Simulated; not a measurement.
# Pt2CdSr2, r2SCAN: a self-consistent calculation at fixed positions

Program: an electronic-structure code (development build), plane waves with its own PAW datasets. The cell is strained, with displaced atoms. It was generated, and needn't be a real material.

## Input

Lengths are in Å, energies in eV and positions fractional. Keys for the starting density, mixing and convergence are left out.

```yaml
crystal:
  lattice:
    - [-2.25278, 3.015805, 4.511613]
    - [4.540246, -0.006877, 0.021657]
    - [2.243828, 2.966527, -4.484222]
  atoms:
    - { symbol: Pt, position: [0.764204, 0.458446, 0.696419] }
    - { symbol: Pt, position: [0.265629, 0.458212, 0.272544] }
    - { symbol: Cd, position: [0.03999, 0.00917, 0.043657] }
    - { symbol: Sr, position: [0.716754, 0.155088, 0.33209] }
    - { symbol: Sr, position: [0.356558, 0.773481, 0.750474] }
kpoints:
  mp_grid: { grid: [4, 5, 4], shift: [0.0, 0.0, 0.5] }
magnetization:
  spin_polarized: false
scf:
  occupations: { method: fermi_dirac }
  lower_state_search: "off"
hamiltonian:
  pseudopotentials: { kind: paw }
  xc: r2scan
basis:
  ecutwfc: 500
```

## Result

- Free energy: -40455.2272 eV per cell, -8091.0454 eV per atom (its zero depends on the PAW datasets)
- Energy extrapolated to zero smearing: -40455.1892 eV per cell
- Valence electrons: 76
- k-points at the start of the run: 40
- Spin: not polarised

Electrons near each atom are the smooth valence density's integral over a sphere (radii in Å: Pt 1.40, Cd 1.40, Sr 1.40). The spheres may overlap, only waves up to 11 Å⁻¹ are summed, and the values aren't ionic charges.

| Atom | Electrons |
|---|---|
| Pt 1 | 17.02 |
| Pt 2 | 17.07 |
| Cd 3 | 18.98 |
| Sr 4 | 8.14 |
| Sr 5 | 8.08 |

Long-wave Fourier components of the smooth valence density, as its integral over the cell times exp(-iG·r), in electrons:

| h k l | d, Å | Re | Im |
|---|---|---|---|
| 1 0 0 | 5.006 | 10.5 | -2.82 |
| 0 0 1 | 4.964 | 5.77 | -4.40 |
| 1 0 -1 | 4.508 | 33.8 | -5.28 |
| 0 1 0 | 4.071 | -6.18 | -7.00 |
| 1 -1 -1 | 4.040 | -4.17 | 12.2 |
| 1 -1 0 | 3.622 | 4.70 | 1.99 |
| 0 1 1 | 3.611 | 8.66 | -2.38 |
| 1 0 1 | 2.991 | -1.45 | -11.1 |
| 1 1 0 | 2.837 | 18.4 | -3.93 |
| 0 1 -1 | 2.826 | 23.6 | 6.86 |
| 2 -1 -1 | 2.821 | 14.4 | -2.36 |
| 1 -1 -2 | 2.800 | 27.0 | 0.02 |
| 2 0 -1 | 2.696 | 23.5 | -5.52 |
| 1 0 -2 | 2.676 | 9.67 | 7.95 |

This state isn't known to be the ground state.
